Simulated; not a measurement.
# SrGa2Cr, PBE: a self-consistent calculation at fixed positions

Program: an electronic-structure code (development build), plane waves with its own PAW datasets. The cell is a known structure type with other elements put in, then strained and with its atoms displaced. It was generated, and needn't be a real material.

## Input

Lengths are in Å, energies in eV and positions fractional. Keys for the starting density, mixing and convergence are left out.

```yaml
crystal:
  lattice:
    - [3.622926, -0.052511, 0.024335]
    - [-1.856939, 3.212607, -0.023786]
    - [-1.781885, 1.06371, 6.387832]
  atoms:
    - { symbol: Sr, position: [0.519052, 0.508973, 0.490969] }
    - { symbol: Ga, position: [0.282034, 0.733246, 0.792953] }
    - { symbol: Ga, position: [0.744425, 0.28138, 0.201041] }
    - { symbol: Cr, position: [0.998938, 0.021305, 0.008134] }
kpoints:
  mp_grid: { grid: [6, 6, 3], shift: [0.5, 0.5, 0.0] }
magnetization:
  spin_polarized: false
scf:
  occupations: { method: fermi_dirac, width: 0.0693 }
  lower_state_search: "off"
hamiltonian:
  pseudopotentials: { kind: paw }
  xc: pbe
basis:
  ecutwfc: 420
```

## Result

- Free energy: -14485.8468 eV per cell, -3621.4617 eV per atom (its zero depends on the PAW datasets)
- Energy extrapolated to zero smearing: -14485.8170 eV per cell
- Valence electrons: 50
- k-points at the start of the run: 54
- Spin: not polarised

Electrons near each atom are the smooth valence density's integral over a sphere (radii in Å: Sr 1.40, Ga 1.40, Cr 1.40). The spheres may overlap, only waves up to 11 Å⁻¹ are summed, and the values aren't ionic charges.

| Atom | Electrons |
|---|---|
| Sr 1 | 8.29 |
| Ga 2 | 12.24 |
| Ga 3 | 12.36 |
| Cr 4 | 13.43 |

Long-wave Fourier components of the smooth valence density, as its integral over the cell times exp(-iG·r), in electrons:

| h k l | d, Å | Re | Im |
|---|---|---|---|
| 0 0 1 | 6.403 | 11.3 | -1.00 |
| 0 0 2 | 3.202 | -1.23 | -1.04 |
| 0 1 0 | 3.146 | 1.92 | -0.90 |
| 1 -1 -1 | 3.137 | 4.31 | 2.48 |
| 1 0 0 | 3.074 | 2.66 | 0.82 |
| 1 -1 0 | 3.040 | -3.55 | 1.70 |
| 0 1 1 | 3.017 | -4.11 | -1.27 |
| 1 0 -1 | 2.952 | -3.91 | 1.57 |
| 0 1 -1 | 2.663 | 27.7 | -2.15 |
| 1 -1 -2 | 2.637 | 28.1 | 0.16 |
| 1 0 1 | 2.620 | 27.6 | -1.60 |
| 1 -1 1 | 2.472 | -4.03 | 0.91 |
| 0 1 2 | 2.443 | -2.32 | -2.02 |
| 1 0 -2 | 2.408 | -2.44 | 2.49 |

This state isn't known to be the ground state.
